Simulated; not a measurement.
# Rh4Ce4Ge4, PBE: a self-consistent calculation at fixed positions

Program: an electronic-structure code (development build), plane waves with its own PAW datasets. The cell is a slab in vacuum. It was generated, and needn't be a real material.

## Input

Lengths are in Å, energies in eV and positions fractional. Keys for the starting density, mixing and convergence are left out.

```yaml
crystal:
  lattice:
    - [4.373515, 0.0, 0.0]
    - [-0.137477, -7.39679, 0.0]
    - [0.0, 0.0, 18.863338]
  atoms:
    - { symbol: Rh, position: [0.277899, 0.642982, 0.248435] }
    - { symbol: Rh, position: [0.736282, 0.861926, 0.06549] }
    - { symbol: Rh, position: [0.280498, 0.154581, 0.12337] }
    - { symbol: Rh, position: [0.76952, 0.350448, 0.304076] }
    - { symbol: Ce, position: [0.292903, 0.99187, 0.345361] }
    - { symbol: Ce, position: [0.785394, 0.498992, 0.156524] }
    - { symbol: Ce, position: [0.250221, 0.491272, 0.034533] }
    - { symbol: Ce, position: [0.794976, 0.004481, 0.206023] }
    - { symbol: Ge, position: [0.28129, 0.311611, 0.239747] }
    - { symbol: Ge, position: [0.772003, 0.192167, 0.04947] }
    - { symbol: Ge, position: [0.294883, 0.791504, 0.136985] }
    - { symbol: Ge, position: [0.810229, 0.695936, 0.318698] }
kpoints:
  mp_grid: { grid: [4, 3, 1], shift: [0.5, 0.0, 0.0] }
magnetization:
  spin_polarized: false
scf:
  occupations: { method: fermi_dirac }
  lower_state_search: "off"
hamiltonian:
  pseudopotentials: { kind: paw }
  xc: pbe
basis:
  ecutwfc: 420
```

## Result

- Free energy: -69098.0066 eV per cell, -5758.1672 eV per atom (its zero depends on the PAW datasets)
- Energy extrapolated to zero smearing: -69097.5455 eV per cell
- Valence electrons: 172
- k-points at the start of the run: 6
- Spin: not polarised

Electrons near each atom are the smooth valence density's integral over a sphere (radii in Å: Rh 1.40, Ce 1.40, Ge 1.40). The spheres may overlap, only waves up to 11 Å⁻¹ are summed, and the values aren't ionic charges.

| Atom | Electrons |
|---|---|
| Rh 1 | 16.44 |
| Rh 2 | 16.19 |
| Rh 3 | 16.37 |
| Rh 4 | 16.20 |
| Ce 5 | 9.33 |
| Ce 6 | 9.52 |
| Ce 7 | 9.40 |
| Ce 8 | 9.49 |
| Ge 9 | 13.31 |
| Ge 10 | 13.03 |
| Ge 11 | 13.32 |
| Ge 12 | 12.98 |

Long-wave Fourier components of the smooth valence density, as the integral over the cell of the density times exp(-iG·r), in electrons:

| h k l | d, Å | Re | Im |
|---|---|---|---|
| 0 0 1 | 18.863 | 53.8 | -125 |
| 0 0 2 | 9.432 | -38.1 | -40.9 |
| 0 1 0 | 7.397 | -1.33 | -1.15 |
| 0 1 1 | 6.886 | 9.95 | 1.70 |
| 0 1 -1 | 6.886 | 7.96 | -10.1 |
| 0 0 3 | 6.288 | 14.2 | -6.56 |
| 0 1 2 | 5.820 | 15.4 | -16.0 |
| 0 1 -2 | 5.820 | 20.0 | 10.7 |
| 0 1 3 | 4.791 | -7.10 | -29.2 |
| 0 1 -3 | 4.791 | -10.3 | 25.8 |
| 0 0 4 | 4.716 | 1.23 | -43.0 |
| 1 0 0 | 4.373 | -2.26 | 0.24 |
| 1 0 1 | 4.260 | -9.09 | 1.03 |
| 1 0 -1 | 4.260 | 2.18 | -2.26 |

This state isn't known to be the ground state. Spin polarisation was switched off, and a magnetic state may lie much lower.
